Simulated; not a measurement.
# GdS, PBE: a self-consistent calculation at fixed positions

Program: an electronic-structure code (development build), plane waves with its own PAW datasets. The cell is a known structure type with other elements put in, at an estimated volume. It was generated, and needn't be a real material.

## Input

Lengths are in Å, energies in eV and positions fractional. Keys for the starting density, mixing and convergence are left out.

```yaml
crystal:
  lattice:
    - [0.0, 2.846552, 2.846552]
    - [2.846552, 0.0, 2.846552]
    - [2.846552, 2.846552, 0.0]
  atoms:
    - { symbol: Gd, position: [0.0, 0.0, 0.0] }
    - { symbol: S, position: [0.5, 0.5, 0.5] }
kpoints:
  mp_grid: { grid: [6, 6, 6], shift: [0.0, 0.0, 0.0] }
magnetization:
  spin_polarized: false
scf:
  occupations: { method: fermi_dirac, width: 0.031 }
  lower_state_search: "off"
hamiltonian:
  pseudopotentials: { kind: paw }
  xc: pbe
basis:
  ecutwfc: 420
```

## Result

- Free energy: -10231.3087 eV per cell, -5115.6543 eV per atom (its zero depends on the PAW datasets)
- Energy extrapolated to zero smearing: -10231.2512 eV per cell
- Valence electrons: 24
- k-points at the start of the run: 16
- Spin: not polarised

Electrons near each atom are the smooth valence density's integral over a sphere (radii in Å: Gd 1.40, S 1.32). The spheres may overlap, only waves up to 11 Å⁻¹ are summed, and the values aren't ionic charges.

| Atom | Electrons |
|---|---|
| Gd 1 | 15.88 |
| S 2 | 5.43 |

Long-wave Fourier components of the smooth valence density, as its integral over the cell times exp(-iG·r), in electrons:

| h k l | d, Å | Re | Im |
|---|---|---|---|
| 1 1 1 | 3.287 | 8.27 | 0.00 |
| 0 0 1 | 3.287 | 8.27 | 0.00 |
| 0 1 0 | 3.287 | 8.27 | 0.00 |
| 1 0 0 | 3.287 | 8.27 | 0.00 |
| 0 1 1 | 2.847 | 12.5 | 0.00 |
| 1 0 1 | 2.847 | 12.5 | 0.00 |
| 1 1 0 | 2.847 | 12.5 | 0.00 |
| 1 1 2 | 2.013 | 7.51 | 0.00 |
| 1 2 1 | 2.013 | 7.51 | 0.00 |
| 1 -1 0 | 2.013 | 7.51 | 0.00 |
| 2 1 1 | 2.013 | 7.51 | 0.00 |
| 0 1 -1 | 2.013 | 7.51 | 0.00 |
| 1 0 -1 | 2.013 | 7.51 | 0.00 |
| 0 1 2 | 1.716 | 4.83 | 0.00 |

A later search on this cell and these settings reached a state 25 meV per atom lower, so the state above isn't the ground state.
